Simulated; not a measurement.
# LuS2Rb, PBE: a self-consistent calculation at fixed positions

Program: an electronic-structure code (development build), plane waves with its own PAW datasets. The cell is strained, with displaced atoms. It was generated, and needn't be a real material.

## Input

Lengths are in Å, energies in eV and positions fractional. Keys for the starting density, mixing and convergence are left out.

```yaml
crystal:
  lattice:
    - [2.04219, 3.464543, -0.084582]
    - [-1.899523, 3.382174, -0.014418]
    - [-0.181392, -2.391265, 7.873585]
  atoms:
    - { symbol: Lu, position: [0.507294, 0.502087, 0.509786] }
    - { symbol: S, position: [0.249551, 0.250167, 0.693128] }
    - { symbol: S, position: [0.81287, 0.768019, 0.327468] }
    - { symbol: Rb, position: [0.017415, 0.964151, 0.00552] }
kpoints:
  mp_grid: { grid: [5, 5, 3], shift: [0.0, 0.0, 0.5] }
magnetization:
  spin_polarized: false
scf:
  occupations: { method: fermi_dirac }
  lower_state_search: "off"
hamiltonian:
  pseudopotentials: { kind: paw }
  xc: pbe
basis:
  ecutwfc: 420
```

## Result

- Free energy: -19811.0361 eV per cell, -4952.7590 eV per atom (its zero depends on the PAW datasets)
- Energy extrapolated to zero smearing: -19811.0361 eV per cell
- Valence electrons: 46
- k-points at the start of the run: 38
- Spin: not polarised

Electrons near each atom are the smooth valence density's integral over a sphere (radii in Å: Lu 1.40, S 1.32, Rb 1.40). The spheres may overlap, only waves up to 11 Å⁻¹ are summed, and the values aren't ionic charges.

| Atom | Electrons |
|---|---|
| Lu 1 | 22.87 |
| S 2 | 5.42 |
| S 3 | 5.42 |
| Rb 4 | 7.48 |

Long-wave Fourier components of the smooth valence density, as its integral over the cell times exp(-iG·r), in electrons:

| h k l | d, Å | Re | Im |
|---|---|---|---|
| 0 0 1 | 7.835 | -19.9 | 1.45 |
| 0 0 2 | 3.917 | 19.7 | -2.10 |
| 1 0 0 | 3.416 | -12.2 | 0.05 |
| 1 1 -1 | 3.398 | -12.4 | 0.47 |
| 1 0 -1 | 3.373 | 16.7 | 0.78 |
| 0 1 0 | 3.327 | -13.1 | 1.27 |
| 1 1 0 | 3.260 | 16.7 | 1.00 |
| 0 1 -1 | 3.212 | 16.6 | 1.99 |
| 1 1 -2 | 2.992 | 25.7 | 1.30 |
| 1 0 1 | 2.935 | 25.0 | -3.50 |
| 0 1 1 | 2.932 | 25.5 | -1.06 |
| 1 0 -2 | 2.855 | -9.78 | -1.65 |
| 1 1 1 | 2.730 | -9.81 | 1.35 |
| 0 1 -2 | 2.710 | -9.50 | -0.49 |

This state isn't known to be the ground state.
